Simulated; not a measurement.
# Cr4S4Fe4O4, PBE +U: a self-consistent calculation at fixed positions

Program: an electronic-structure code (development build), plane waves with its own PAW datasets. The cell is a known structure type with other elements put in, at an estimated volume. It was generated, and needn't be a real material.

## Input

Lengths are in Å, energies in eV and positions fractional. Keys for the starting density, mixing and convergence are left out.

```yaml
crystal:
  lattice:
    - [3.85604101, 0.0, 0.0]
    - [0.0, 7.71208202, 0.0]
    - [0.0, 0.0, 8.72222495]
  atoms:
    - { symbol: Cr, position: [0.75, 0.125, 0.5] }
    - { symbol: Cr, position: [0.75, 0.625, 0.5] }
    - { symbol: Cr, position: [0.25, 0.375, 0.5] }
    - { symbol: Cr, position: [0.25, 0.875, 0.5] }
    - { symbol: S, position: [0.25, 0.125, 0.3442] }
    - { symbol: S, position: [0.25, 0.625, 0.3442] }
    - { symbol: S, position: [0.75, 0.375, 0.6558] }
    - { symbol: S, position: [0.75, 0.875, 0.6558] }
    - { symbol: Fe, position: [0.25, 0.375, 0.0] }
    - { symbol: Fe, position: [0.25, 0.875, 0.0] }
    - { symbol: Fe, position: [0.75, 0.125, 0.0] }
    - { symbol: Fe, position: [0.75, 0.625, 0.0] }
    - { symbol: O, position: [0.25, 0.125, 0.9256] }
    - { symbol: O, position: [0.25, 0.625, 0.9256] }
    - { symbol: O, position: [0.75, 0.375, 0.0744] }
    - { symbol: O, position: [0.75, 0.875, 0.0744] }
kpoints:
  mp_grid: { grid: [5, 3, 2], shift: [0.5, 0.0, 0.5] }
magnetization:
  spin_polarized: true
scf:
  occupations: { method: gaussian, width: 0.0564 }
hamiltonian:
  pseudopotentials: { kind: paw }
  xc: pbe
  hubbard:
    projectors: all-electron-ortho-atomic
    sites:
      - { species: Cr, l: d, u_eff: 1.79 }
      - { species: Fe, l: d, u_eff: 3.78 }
basis:
  ecutwfc: 420
```

## Result

- Free energy: -37299.7661 eV per cell, -2331.2354 eV per atom (its zero depends on the PAW datasets)
- Energy extrapolated to zero smearing: -37299.7614 eV per cell
- Valence electrons: 168
- k-points at the start of the run: 15 (the crystal's symmetry wasn't imposed)
- Spin: collinear
- Total spin moment of the cell: about 0.0 μB

Electrons near each atom are the smooth valence density's integral over a sphere (radii in Å: Cr 1.40, S 1.32, Fe 1.40, O 0.95). The spheres may overlap, only waves up to 11 Å⁻¹ are summed, and the values aren't ionic charges. The spin moments are the program's own, from other spheres that don't overlap.

| Atom | Electrons | Spin moment, μB |
|---|---|---|
| Cr 1 | 13.52 | -2.93 |
| Cr 2 | 13.52 | -2.93 |
| Cr 3 | 13.52 | 2.93 |
| Cr 4 | 13.52 | 2.93 |
| S 5 | 5.50 | 0.00 |
| S 6 | 5.50 | 0.00 |
| S 7 | 5.50 | 0.00 |
| S 8 | 5.50 | 0.00 |
| Fe 9 | 15.58 | -3.31 |
| Fe 10 | 15.58 | -3.31 |
| Fe 11 | 15.58 | 3.31 |
| Fe 12 | 15.58 | 3.31 |
| O 13 | 5.70 | 0.00 |
| O 14 | 5.70 | 0.00 |
| O 15 | 5.70 | 0.00 |
| O 16 | 5.70 | 0.00 |

Long-wave Fourier components of the smooth valence density, as its integral over the cell times exp(-iG·r), in electrons:

| h k l | d, Å | Re | Im |
|---|---|---|---|
| 0 0 1 | 8.722 | 16.5 | 0.00 |
| 0 0 2 | 4.361 | 104 | 0.00 |
| 0 2 1 | 3.527 | -1.97 | 0.00 |
| 0 2 -1 | 3.527 | 1.97 | 0.00 |
| 1 0 1 | 3.527 | -1.97 | 0.00 |
| 1 0 -1 | 3.527 | 1.97 | 0.00 |
| 0 0 3 | 2.907 | 19.7 | 0.00 |
| 0 2 2 | 2.889 | 23.4 | 0.00 |
| 0 2 -2 | 2.889 | -23.4 | 0.00 |
| 1 0 2 | 2.889 | 23.4 | 0.00 |
| 1 0 -2 | 2.889 | -23.4 | 0.00 |
| 1 2 0 | 2.727 | 52.3 | 0.00 |
| 1 -2 0 | 2.727 | -52.3 | 0.00 |
| 1 2 1 | 2.602 | -2.22 | 0.00 |

This state isn't known to be the ground state.
